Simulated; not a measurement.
# Ta4S8Ge, PBE: a self-consistent calculation at fixed positions

Program: an electronic-structure code (development build), plane waves with its own PAW datasets. The cell is a known structure type with other elements put in, then strained and with its atoms displaced. It was generated, and needn't be a real material.

## Input

Lengths are in Å, energies in eV and positions fractional. Keys for the starting density, mixing and convergence are left out.

```yaml
crystal:
  lattice:
    - [0.000767, 4.819757, 4.82144]
    - [4.821863, 0.000273, 4.821934]
    - [4.822589, 4.820977, -0.000453]
  atoms:
    - { symbol: Ta, position: [0.609416, 0.587545, 0.597681] }
    - { symbol: Ta, position: [0.203387, 0.593011, 0.58913] }
    - { symbol: Ta, position: [0.605401, 0.568149, 0.20552] }
    - { symbol: Ta, position: [0.618701, 0.199411, 0.584806] }
    - { symbol: S, position: [0.840172, 0.864423, 0.863749] }
    - { symbol: S, position: [0.383496, 0.859057, 0.876731] }
    - { symbol: S, position: [0.847194, 0.860136, 0.42009] }
    - { symbol: S, position: [0.867168, 0.403083, 0.865692] }
    - { symbol: S, position: [0.347835, 0.351642, 0.368488] }
    - { symbol: S, position: [0.882044, 0.377967, 0.369533] }
    - { symbol: S, position: [0.346548, 0.370292, 0.912059] }
    - { symbol: S, position: [0.369587, 0.921563, 0.359926] }
    - { symbol: Ge, position: [0.016708, 0.001109, 0.010134] }
kpoints:
  mp_grid: { grid: [3, 3, 3], shift: [0.0, 0.0, 0.0] }
magnetization:
  spin_polarized: false
scf:
  occupations: { method: fermi_dirac }
  lower_state_search: "off"
hamiltonian:
  pseudopotentials: { kind: paw }
  xc: pbe
basis:
  ecutwfc: 420
```

## Result

- Free energy: -51247.2386 eV per cell, -3942.0953 eV per atom (its zero depends on the PAW datasets)
- Energy extrapolated to zero smearing: -51247.1491 eV per cell
- Valence electrons: 114
- k-points at the start of the run: 14
- Spin: not polarised

Electrons near each atom are the smooth valence density's integral over a sphere (radii in Å: Ta 1.40, S 1.32, Ge 1.40). The spheres may overlap, only waves up to 11 Å⁻¹ are summed, and the values aren't ionic charges.

| Atom | Electrons |
|---|---|
| Ta 1 | 11.89 |
| Ta 2 | 11.68 |
| Ta 3 | 11.91 |
| Ta 4 | 11.95 |
| S 5 | 5.45 |
| S 6 | 5.62 |
| S 7 | 5.57 |
| S 8 | 5.57 |
| S 9 | 5.68 |
| S 10 | 6.24 |
| S 11 | 5.62 |
| S 12 | 5.50 |
| Ge 13 | 13.33 |

Long-wave Fourier components of the smooth valence density, as its integral over the cell times exp(-iG·r), in electrons:

| h k l | d, Å | Re | Im |
|---|---|---|---|
| 0 0 1 | 5.568 | -11.3 | 5.99 |
| 1 1 1 | 5.567 | -8.62 | -11.5 |
| 0 1 0 | 5.567 | -11.7 | 5.33 |
| 1 0 0 | 5.566 | -9.20 | 8.97 |
| 1 1 0 | 4.822 | 20.0 | -1.35 |
| 0 1 1 | 4.822 | 18.3 | 0.79 |
| 1 0 1 | 4.820 | 19.1 | -2.53 |
| 1 2 1 | 3.410 | 14.1 | 0.99 |
| 1 0 -1 | 3.410 | 13.9 | -3.80 |
| 1 1 2 | 3.409 | 13.3 | -2.49 |
| 0 1 -1 | 3.409 | 15.4 | 0.58 |
| 2 1 1 | 3.409 | 13.0 | -6.00 |
| 1 -1 0 | 3.409 | 12.8 | -2.60 |
| 0 1 2 | 2.908 | 13.6 | 7.39 |

This state isn't known to be the ground state.
